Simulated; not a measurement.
# Ba2MnTeO6, PBE: a self-consistent calculation at fixed positions

Program: an electronic-structure code (development build), plane waves with its own PAW datasets. The cell is a slab in vacuum. It was generated, and needn't be a real material.

## Input

Lengths are in Å, energies in eV and positions fractional. Keys for the starting density, mixing and convergence are left out.

```yaml
crystal:
  lattice:
    - [5.965655, 0.0, 0.0]
    - [-2.935909, 5.241572, 0.0]
    - [0.0, 0.0, 11.878328]
  atoms:
    - { symbol: Ba, position: [0.484311, 0.552015, 0.352628] }
    - { symbol: Ba, position: [0.136474, 0.882313, 0.146019] }
    - { symbol: Mn, position: [0.802151, 0.219165, 0.251512] }
    - { symbol: Te, position: [0.458961, 0.543061, 0.045266] }
    - { symbol: O, position: [0.988265, 0.572068, 0.355921] }
    - { symbol: O, position: [0.629721, 0.387731, 0.142479] }
    - { symbol: O, position: [0.632996, 0.858991, 0.141198] }
    - { symbol: O, position: [0.985424, 0.044789, 0.361774] }
    - { symbol: O, position: [0.46262, 0.039403, 0.360695] }
    - { symbol: O, position: [0.152432, 0.392972, 0.147284] }
kpoints:
  mp_grid: { grid: [4, 4, 1], shift: [0.5, 0.5, 0.0] }
magnetization:
  spin_polarized: false
scf:
  occupations: { method: fermi_dirac }
  lower_state_search: "off"
hamiltonian:
  pseudopotentials: { kind: paw }
  xc: pbe
basis:
  ecutwfc: 420
```

## Result

- Free energy: -26178.6543 eV per cell, -2617.8654 eV per atom (its zero depends on the PAW datasets)
- Energy extrapolated to zero smearing: -26178.4394 eV per cell
- Valence electrons: 87
- k-points at the start of the run: 8
- Spin: not polarised

Electrons near each atom are the smooth valence density's integral over a sphere (radii in Å: Ba 1.40, Mn 1.40, Te 1.40, O 0.95). The spheres may overlap, only waves up to 11 Å⁻¹ are summed, and the values aren't ionic charges.

| Atom | Electrons |
|---|---|
| Ba 1 | 7.30 |
| Ba 2 | 7.32 |
| Mn 3 | 14.01 |
| Te 4 | 14.26 |
| O 5 | 5.35 |
| O 6 | 5.58 |
| O 7 | 5.58 |
| O 8 | 5.34 |
| O 9 | 5.35 |
| O 10 | 5.60 |

Long-wave Fourier components of the smooth valence density, as the integral over the cell of the density times exp(-iG·r), in electrons:

| h k l | d, Å | Re | Im |
|---|---|---|---|
| 0 0 1 | 11.878 | 14.0 | -61.3 |
| 0 0 2 | 5.939 | -13.1 | -6.75 |
| 0 1 0 | 5.242 | -10.5 | -5.98 |
| 1 0 0 | 5.205 | -9.01 | 6.62 |
| 1 -1 0 | 5.165 | 2.39 | 11.1 |
| 0 1 1 | 4.795 | -21.1 | 5.10 |
| 0 1 -1 | 4.795 | -3.09 | 1.66 |
| 1 0 1 | 4.767 | -2.60 | -3.08 |
| 1 0 -1 | 4.767 | -21.0 | -2.82 |
| 1 -1 1 | 4.737 | 17.3 | 12.0 |
| 1 -1 -1 | 4.737 | 3.76 | 0.10 |
| 0 0 3 | 3.959 | 7.52 | -14.5 |
| 0 1 2 | 3.930 | -8.60 | 20.5 |
| 0 1 -2 | 3.930 | -11.8 | 5.97 |

This state isn't known to be the ground state. Spin polarisation was switched off, and a magnetic state may lie much lower.
